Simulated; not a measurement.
# Pt4Ru4Pr2, PBE: a self-consistent calculation at fixed positions

Program: an electronic-structure code (development build), plane waves with its own PAW datasets. The cell is a known structure type with other elements put in, at an estimated volume. It was generated, and needn't be a real material.

## Input

Lengths are in Å, energies in eV and positions fractional. Keys for the starting density, mixing and convergence are left out.

```yaml
crystal:
  lattice:
    - [0.0, 4.16007748, 0.0]
    - [8.32015497, 0.0, 0.0]
    - [2.08003874, 2.08003874, -5.069901]
  atoms:
    - { symbol: Pt, position: [0.378, 0.189, 0.244] }
    - { symbol: Pt, position: [0.378, 0.689, 0.244] }
    - { symbol: Pt, position: [0.622, 0.311, 0.756] }
    - { symbol: Pt, position: [0.622, 0.811, 0.756] }
    - { symbol: Ru, position: [0.75, 0.125, 0.5] }
    - { symbol: Ru, position: [0.75, 0.625, 0.5] }
    - { symbol: Ru, position: [0.25, 0.375, 0.5] }
    - { symbol: Ru, position: [0.25, 0.875, 0.5] }
    - { symbol: Pr, position: [0.0, 0.0, 0.0] }
    - { symbol: Pr, position: [0.0, 0.5, 0.0] }
kpoints:
  mp_grid: { grid: [5, 3, 4], shift: [0.5, 0.5, 0.0] }
magnetization:
  spin_polarized: true
scf:
  occupations: { method: fermi_dirac }
hamiltonian:
  pseudopotentials: { kind: paw }
  xc: pbe
basis:
  ecutwfc: 420
```

## Result

- Free energy: -87475.3110 eV per cell, -8747.5311 eV per atom (its zero depends on the PAW datasets)
- Energy extrapolated to zero smearing: -87474.9802 eV per cell
- Valence electrons: 162
- k-points at the start of the run: 31
- Spin: collinear
- Total spin moment of the cell: about 3.8 μB

Electrons near each atom are the smooth valence density's integral over a sphere (radii in Å: Pt 1.40, Ru 1.40, Pr 1.40). The spheres may overlap, only waves up to 11 Å⁻¹ are summed, and the values aren't ionic charges. The spin moments are the program's own, from other spheres that don't overlap.

| Atom | Electrons | Spin moment, μB |
|---|---|---|
| Pt 1 | 17.48 | -0.02 |
| Pt 2 | 17.48 | -0.02 |
| Pt 3 | 17.48 | -0.02 |
| Pt 4 | 17.48 | -0.02 |
| Ru 5 | 15.49 | -0.07 |
| Ru 6 | 15.49 | -0.07 |
| Ru 7 | 15.49 | -0.07 |
| Ru 8 | 15.49 | -0.07 |
| Pr 9 | 10.45 | 1.95 |
| Pr 10 | 10.45 | 1.95 |

Long-wave Fourier components of the smooth valence density, as its integral over the cell times exp(-iG·r), in electrons:

| h k l | d, Å | Re | Im |
|---|---|---|---|
| 0 0 1 | 5.070 | -32.0 | 0.00 |
| 0 2 0 | 3.849 | -22.6 | 0.00 |
| 0 2 1 | 3.849 | -22.6 | 0.00 |
| 1 0 0 | 3.849 | -22.6 | 0.00 |
| 1 0 1 | 3.849 | -22.6 | 0.00 |
| 1 2 1 | 2.942 | 15.3 | 0.00 |
| 1 -2 0 | 2.942 | 15.3 | 0.00 |
| 0 2 -1 | 2.623 | 34.1 | 0.00 |
| 0 2 2 | 2.623 | 34.1 | 0.00 |
| 1 0 2 | 2.623 | 34.1 | 0.00 |
| 1 0 -1 | 2.623 | 34.1 | 0.00 |
| 1 2 0 | 2.544 | 42.4 | 0.00 |
| 1 -2 1 | 2.544 | 42.4 | 0.00 |
| 1 2 2 | 2.544 | 42.4 | 0.00 |

This state isn't known to be the ground state. An open f shell has many self-consistent states, and a run often ends in a higher one.
